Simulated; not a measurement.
# Se, PBE: a self-consistent calculation at fixed positions

Program: an electronic-structure code (development build), plane waves with its own PAW datasets. The system is an isolated atom, molecule or cluster in a periodic box.

## Input

Lengths are in Å, energies in eV and positions fractional. Keys for the starting density, mixing and convergence are left out.

```yaml
crystal:
  lattice:
    - [6.602013, 0.0, 0.0]
    - [0.0, 6.763319, 0.0]
    - [0.0, 0.0, 5.610174]
  atoms:
    - { symbol: Se, position: [0.082354, 0.976839, 0.411617] }
kpoints:
  mp_grid: { grid: [1, 1, 1], shift: [0.0, 0.0, 0.0] }
magnetization:
  spin_polarized: false
scf:
  occupations: { method: fermi_dirac }
  lower_state_search: "off"
hamiltonian:
  pseudopotentials: { kind: paw }
  xc: pbe
basis:
  ecutwfc: 420
```

## Result

- Free energy: -5465.8386 eV per cell, -5465.8386 eV per atom (its zero depends on the PAW datasets)
- Energy extrapolated to zero smearing: -5465.6481 eV per cell
- Valence electrons: 16
- k-points at the start of the run: 1
- Spin: not polarised

Electrons near each atom are the smooth valence density's integral over a sphere (radii in Å: Se 1.40). The spheres may overlap, only waves up to 11 Å⁻¹ are summed, and the values aren't ionic charges.

| Atom | Electrons |
|---|---|
| Se 1 | 14.48 |

Long-wave Fourier components of the smooth valence density, as its integral over the cell times exp(-iG·r), in electrons:

| h k l | d, Å | Re | Im |
|---|---|---|---|
| 0 1 0 | 6.763 | 14.4 | 2.11 |
| 1 0 0 | 6.602 | 12.6 | -7.18 |
| 0 0 1 | 5.610 | -11.9 | -7.41 |
| 1 1 0 | 4.724 | 12.4 | -4.85 |
| 1 -1 0 | 4.724 | 10.5 | -8.21 |
| 0 1 1 | 4.318 | -9.90 | -8.36 |
| 0 1 -1 | 4.318 | -11.9 | 5.16 |
| 1 0 1 | 4.275 | -12.9 | -0.49 |
| 1 0 -1 | 4.275 | -6.16 | 11.3 |
| 1 1 1 | 3.614 | -11.8 | -2.19 |
| 1 1 -1 | 3.614 | -7.19 | 9.59 |
| 1 -1 1 | 3.614 | -11.9 | 1.29 |
| 1 -1 -1 | 3.614 | -4.14 | 11.3 |
| 0 2 0 | 3.382 | 11.1 | 3.31 |

This state isn't known to be the ground state.
